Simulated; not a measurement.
# F6CoPb, a composed functional: a self-consistent calculation at fixed positions

Program: an electronic-structure code (development build), plane waves with its own PAW datasets. The cell is a known structure type with other elements put in, then strained and with its atoms displaced. It was generated, and needn't be a real material.

## Input

Lengths are in Å, energies in eV and positions fractional. Keys for the starting density, mixing and convergence are left out.

```yaml
crystal:
  lattice:
    - [5.155964, -0.07349, -0.113775]
    - [-2.641626, 4.657095, 0.021877]
    - [-0.06307, -3.117717, 5.183621]
  atoms:
    - { symbol: F, position: [0.206503, 0.877213, 0.819995] }
    - { symbol: F, position: [0.952012, 0.209214, 0.860228] }
    - { symbol: F, position: [0.639671, 0.541571, 0.772129] }
    - { symbol: F, position: [0.767995, 0.124268, 0.171381] }
    - { symbol: F, position: [0.099305, 0.824496, 0.22408] }
    - { symbol: F, position: [0.405621, 0.462614, 0.227184] }
    - { symbol: Co, position: [0.991085, 0.005383, 0.012016] }
    - { symbol: Pb, position: [0.450703, 0.947532, 0.485472] }
kpoints:
  mp_grid: { grid: [3, 3, 2], shift: [0, 0, 0] }
magnetization:
  spin_polarized: false
scf:
  occupations: { method: fermi_dirac }
hamiltonian:
  pseudopotentials: { kind: paw }
  xc: { preset: r2scan0, exx: 0.132 }
basis:
  ecutwfc: 500
```

## Result

The hybrid ran on the mesh above. Its free energy and density were then corrected to a 4×5×4 mesh, by adding the change that an r2SCAN run showed between the two meshes.

- Free energy: -21904.1972 eV per cell, -2738.0247 eV per atom (its zero depends on the PAW datasets)
- Valence electrons: 73
- k-points at the start of the run: 10
- Spin: not polarised

Electrons near each atom are the smooth valence density's integral over a sphere (radii in Å: F 0.96, Co 1.39, Pb 1.40). The spheres may overlap, only waves up to 11 Å⁻¹ are summed, and the values aren't ionic charges.

| Atom | Electrons |
|---|---|
| F 1 | 6.74 |
| F 2 | 6.70 |
| F 3 | 6.68 |
| F 4 | 6.77 |
| F 5 | 6.75 |
| F 6 | 6.68 |
| Co 7 | 17.95 |
| Pb 8 | 11.77 |

Long-wave Fourier components of the smooth valence density, as its integral over the cell times exp(-iG·r), in electrons:

| h k l | d, Å | Re | Im |
|---|---|---|---|
| 0 0 1 | 5.156 | 17.1 | -3.24 |
| 0 1 -1 | 4.445 | 9.14 | -3.57 |
| 1 -1 0 | 4.405 | 7.15 | -0.48 |
| 1 0 0 | 4.223 | 9.00 | -2.35 |
| 0 1 0 | 3.938 | 23.4 | 2.14 |
| 1 0 -1 | 3.930 | 29.0 | 3.23 |
| 1 -1 1 | 3.874 | 24.8 | 4.25 |
| 1 -1 -1 | 2.993 | 14.0 | 3.02 |
| 0 1 -2 | 2.988 | 22.5 | -1.99 |
| 1 0 1 | 2.855 | 20.2 | 4.86 |
| 1 -2 1 | 2.677 | 5.29 | 0.40 |
| 1 1 -1 | 2.610 | 5.04 | 5.60 |
| 1 0 -2 | 2.594 | 2.14 | -0.91 |
| 0 0 2 | 2.578 | -3.83 | 2.41 |

This state isn't known to be the ground state.
